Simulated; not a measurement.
# DyCa7S8, r2SCAN: a self-consistent calculation at fixed positions

Program: an electronic-structure code (development build), plane waves with its own PAW datasets. The cell is a crystal's, with a point defect. It was generated, and needn't be a real material.

## Input

Lengths are in Å, energies in eV and positions fractional. Keys for the starting density, mixing and convergence are left out.

```yaml
crystal:
  lattice:
    - [0.0, 5.76706151, 5.76706151]
    - [5.76706151, 0.0, 5.76706151]
    - [5.76706151, 5.76706151, 0.0]
  atoms:
    - { symbol: Dy, position: [0.0, 0.0, 0.0], spin: 4.0 }
    - { symbol: Ca, position: [0.0, 0.0, 0.5] }
    - { symbol: Ca, position: [0.0, 0.5, 0.0] }
    - { symbol: Ca, position: [0.0, 0.5, 0.5] }
    - { symbol: Ca, position: [0.5, 0.0, 0.0] }
    - { symbol: Ca, position: [0.5, 0.0, 0.5] }
    - { symbol: Ca, position: [0.5, 0.5, 0.0] }
    - { symbol: Ca, position: [0.5, 0.5, 0.5] }
    - { symbol: S, position: [0.25, 0.25, 0.25] }
    - { symbol: S, position: [0.25, 0.25, 0.75] }
    - { symbol: S, position: [0.25, 0.75, 0.25] }
    - { symbol: S, position: [0.25, 0.75, 0.75] }
    - { symbol: S, position: [0.75, 0.25, 0.25] }
    - { symbol: S, position: [0.75, 0.25, 0.75] }
    - { symbol: S, position: [0.75, 0.75, 0.25] }
    - { symbol: S, position: [0.75, 0.75, 0.75] }
kpoints:
  mp_grid: { grid: [3, 3, 3], shift: [0.0, 0.0, 0.0] }
magnetization:
  spin_polarized: true
scf:
  occupations: { method: fermi_dirac }
hamiltonian:
  pseudopotentials: { kind: paw }
  xc: r2scan
basis:
  ecutwfc: 500
```

## Result

- Free energy: -30655.5971 eV per cell, -1915.9748 eV per atom (its zero depends on the PAW datasets)
- Energy extrapolated to zero smearing: -30655.5238 eV per cell
- Valence electrons: 138
- k-points at the start of the run: 14 (the crystal's symmetry wasn't imposed)
- Spin: collinear
- Total spin moment of the cell: about 4.4 μB

Electrons near each atom are the smooth valence density's integral over a sphere (radii in Å: Dy 1.40, Ca 1.40, S 1.32). The spheres may overlap, only waves up to 11 Å⁻¹ are summed, and the values aren't ionic charges. The spin moments are the program's own, from other spheres that don't overlap.

| Atom | Electrons | Spin moment, μB |
|---|---|---|
| Dy 1 | 17.78 | 4.41 |
| Ca 2 | 8.40 | 0.00 |
| Ca 3 | 8.40 | 0.00 |
| Ca 4 | 8.40 | 0.00 |
| Ca 5 | 8.40 | 0.00 |
| Ca 6 | 8.40 | 0.00 |
| Ca 7 | 8.40 | 0.00 |
| Ca 8 | 8.41 | 0.00 |
| S 9 | 5.40 | 0.00 |
| S 10 | 5.41 | -0.01 |
| S 11 | 5.41 | -0.01 |
| S 12 | 5.41 | -0.01 |
| S 13 | 5.41 | -0.01 |
| S 14 | 5.41 | -0.01 |
| S 15 | 5.41 | -0.01 |
| S 16 | 5.40 | 0.00 |

Long-wave Fourier components of the smooth valence density, as its integral over the cell times exp(-iG·r), in electrons:

| h k l | d, Å | Re | Im |
|---|---|---|---|
| 0 0 1 | 6.659 | 9.21 | 0.00 |
| 0 1 0 | 6.659 | 9.21 | 0.00 |
| 1 0 0 | 6.659 | 9.21 | 0.00 |
| 1 1 1 | 6.659 | 9.21 | 0.00 |
| 0 1 1 | 5.767 | 8.93 | 0.00 |
| 1 0 1 | 5.767 | 8.93 | 0.00 |
| 1 1 0 | 5.767 | 8.93 | 0.00 |
| 0 1 -1 | 4.078 | 8.17 | 0.00 |
| 1 0 -1 | 4.078 | 8.18 | 0.00 |
| 1 1 2 | 4.078 | 8.17 | 0.00 |
| 1 2 1 | 4.078 | 8.17 | 0.00 |
| 1 -1 0 | 4.078 | 8.18 | 0.00 |
| 2 1 1 | 4.078 | 8.18 | 0.00 |
| 0 1 2 | 3.478 | 7.65 | 0.00 |

This state isn't known to be the ground state. An open f shell has many self-consistent states, and a run often ends in a higher one.
